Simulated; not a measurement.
# YAg2Pt2, PBE: a self-consistent calculation at fixed positions

Program: an electronic-structure code (development build), plane waves with its own PAW datasets. The cell is a known structure type with other elements put in, at an estimated volume. It was generated, and needn't be a real material.

## Input

Lengths are in Å, energies in eV and positions fractional. Keys for the starting density, mixing and convergence are left out.

```yaml
crystal:
  lattice:
    - [0.0, 4.256042, 0.0]
    - [4.256042, 0.0, 0.0]
    - [2.128021, 2.128021, -5.019298]
  atoms:
    - { symbol: "Y", position: [0.0, 0.0, 0.0] }
    - { symbol: Ag, position: [0.375, 0.375, 0.25] }
    - { symbol: Ag, position: [0.625, 0.625, 0.75] }
    - { symbol: Pt, position: [0.75, 0.25, 0.5] }
    - { symbol: Pt, position: [0.25, 0.75, 0.5] }
kpoints:
  mp_grid: { grid: [5, 5, 4], shift: [0.5, 0.5, 0.0] }
magnetization:
  spin_polarized: false
scf:
  occupations: { method: fermi_dirac }
  lower_state_search: "off"
hamiltonian:
  pseudopotentials: { kind: paw }
  xc: pbe
basis:
  ecutwfc: 420
```

## Result

- Free energy: -44075.3393 eV per cell, -8815.0679 eV per atom (its zero depends on the PAW datasets)
- Energy extrapolated to zero smearing: -44075.3114 eV per cell
- Valence electrons: 85
- k-points at the start of the run: 33
- Spin: not polarised

Electrons near each atom are the smooth valence density's integral over a sphere (radii in Å: Y 1.40, Ag 1.40, Pt 1.40). The spheres may overlap, only waves up to 11 Å⁻¹ are summed, and the values aren't ionic charges.

| Atom | Electrons |
|---|---|
| Y 1 | 8.70 |
| Ag 2 | 18.70 |
| Ag 3 | 18.70 |
| Pt 4 | 17.24 |
| Pt 5 | 17.24 |

Long-wave Fourier components of the smooth valence density, as its integral over the cell times exp(-iG·r), in electrons:

| h k l | d, Å | Re | Im |
|---|---|---|---|
| 0 0 1 | 5.019 | -21.8 | 0.00 |
| 0 1 0 | 3.918 | -14.2 | 0.00 |
| 0 1 1 | 3.918 | -14.2 | 0.00 |
| 1 0 0 | 3.918 | -14.2 | 0.00 |
| 1 0 1 | 3.918 | -14.2 | 0.00 |
| 1 1 1 | 3.010 | 8.65 | 0.00 |
| 1 -1 0 | 3.010 | 8.67 | 0.00 |
| 0 1 2 | 2.631 | 20.3 | 0.00 |
| 0 1 -1 | 2.631 | 20.3 | 0.00 |
| 1 0 2 | 2.631 | 20.3 | 0.00 |
| 1 0 -1 | 2.631 | 20.3 | 0.00 |
| 1 1 0 | 2.581 | 22.8 | 0.00 |
| 1 1 2 | 2.581 | 22.8 | 0.00 |
| 1 -1 1 | 2.581 | 22.8 | 0.00 |

This state isn't known to be the ground state.
